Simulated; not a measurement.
# VZn3F12K4, r2SCAN: a self-consistent calculation at fixed positions

Program: an electronic-structure code (development build), plane waves with its own PAW datasets. The cell is a crystal's, with a point defect. It was generated, and needn't be a real material.

## Input

Lengths are in Å, energies in eV and positions fractional. Keys for the starting density, mixing and convergence are left out.

```yaml
crystal:
  lattice:
    - [4.02239904, 4.02239904, 0.0]
    - [-4.02239904, 4.02239904, 0.0]
    - [0.0, 0.0, 8.04479808]
  atoms:
    - { symbol: V, position: [0.0, 0.0, 0.0], spin: 2.0 }
    - { symbol: Zn, position: [0.0, 0.0, 0.5] }
    - { symbol: Zn, position: [0.5, 0.5, 0.0] }
    - { symbol: Zn, position: [0.5, 0.5, 0.5] }
    - { symbol: F, position: [0.25, 0.75, 0.0] }
    - { symbol: F, position: [0.25, 0.75, 0.5] }
    - { symbol: F, position: [0.75, 0.25, 0.0] }
    - { symbol: F, position: [0.75, 0.25, 0.5] }
    - { symbol: F, position: [0.25, 0.25, 0.0] }
    - { symbol: F, position: [0.25, 0.25, 0.5] }
    - { symbol: F, position: [0.75, 0.75, 0.0] }
    - { symbol: F, position: [0.75, 0.75, 0.5] }
    - { symbol: F, position: [0.0, 0.0, 0.25] }
    - { symbol: F, position: [0.0, 0.0, 0.75] }
    - { symbol: F, position: [0.5, 0.5, 0.25] }
    - { symbol: F, position: [0.5, 0.5, 0.75] }
    - { symbol: K, position: [0.5, 0.0, 0.25] }
    - { symbol: K, position: [0.5, 0.0, 0.75] }
    - { symbol: K, position: [0.0, 0.5, 0.25] }
    - { symbol: K, position: [0.0, 0.5, 0.75] }
kpoints:
  mp_grid: { grid: [3, 3, 3], shift: [0.5, 0.5, 0.5] }
magnetization:
  spin_polarized: true
scf:
  occupations: { method: fermi_dirac }
hamiltonian:
  pseudopotentials: { kind: paw }
  xc: r2scan
basis:
  ecutwfc: 500
total_charge: 1
```

## Result

- Free energy: -28811.3978 eV per cell, -1440.5699 eV per atom (its zero depends on the PAW datasets)
- Energy extrapolated to zero smearing: -28811.3955 eV per cell
- Valence electrons: 168
- k-points at the start of the run: 14 (the crystal's symmetry wasn't imposed)
- Spin: collinear
- Total spin moment of the cell: about 2.0 μB

Electrons near each atom are the smooth valence density's integral over a sphere (radii in Å: V 1.40, Zn 1.40, F 0.96, K 1.40). The spheres may overlap, only waves up to 11 Å⁻¹ are summed, and the values aren't ionic charges. The spin moments are the program's own, from other spheres that don't overlap.

| Atom | Electrons | Spin moment, μB |
|---|---|---|
| V 1 | 12.28 | 1.59 |
| Zn 2 | 11.62 | 0.00 |
| Zn 3 | 11.62 | 0.00 |
| Zn 4 | 11.64 | 0.00 |
| F 5 | 6.76 | 0.01 |
| F 6 | 6.76 | 0.00 |
| F 7 | 6.76 | 0.01 |
| F 8 | 6.76 | 0.00 |
| F 9 | 6.76 | 0.01 |
| F 10 | 6.76 | 0.00 |
| F 11 | 6.76 | 0.01 |
| F 12 | 6.76 | 0.00 |
| F 13 | 6.76 | 0.01 |
| F 14 | 6.76 | 0.01 |
| F 15 | 6.76 | 0.00 |
| F 16 | 6.76 | 0.00 |
| K 17 | 7.80 | 0.00 |
| K 18 | 7.80 | 0.00 |
| K 19 | 7.80 | 0.00 |
| K 20 | 7.80 | 0.00 |

Long-wave Fourier components of the smooth valence density, as its integral over the cell times exp(-iG·r), in electrons:

| h k l | d, Å | Re | Im |
|---|---|---|---|
| 0 0 1 | 8.045 | 0.44 | 0.00 |
| 0 1 0 | 5.689 | 0.33 | 0.00 |
| 1 0 0 | 5.689 | 0.35 | 0.00 |
| 0 1 1 | 4.645 | 0.28 | 0.00 |
| 0 1 -1 | 4.645 | 0.28 | 0.00 |
| 1 0 1 | 4.645 | 0.28 | 0.00 |
| 1 0 -1 | 4.645 | 0.31 | 0.00 |
| 0 0 2 | 4.022 | 37.7 | 0.00 |
| 1 1 0 | 4.022 | 37.7 | 0.00 |
| 1 -1 0 | 4.022 | 37.7 | 0.00 |
| 1 0 -2 | 3.284 | 0.04 | 0.00 |
| 0 2 0 | 2.844 | 30.0 | 0.00 |
| 1 1 2 | 2.844 | 30.0 | 0.00 |
| 1 1 -2 | 2.844 | 30.1 | 0.00 |

This state isn't known to be the ground state.
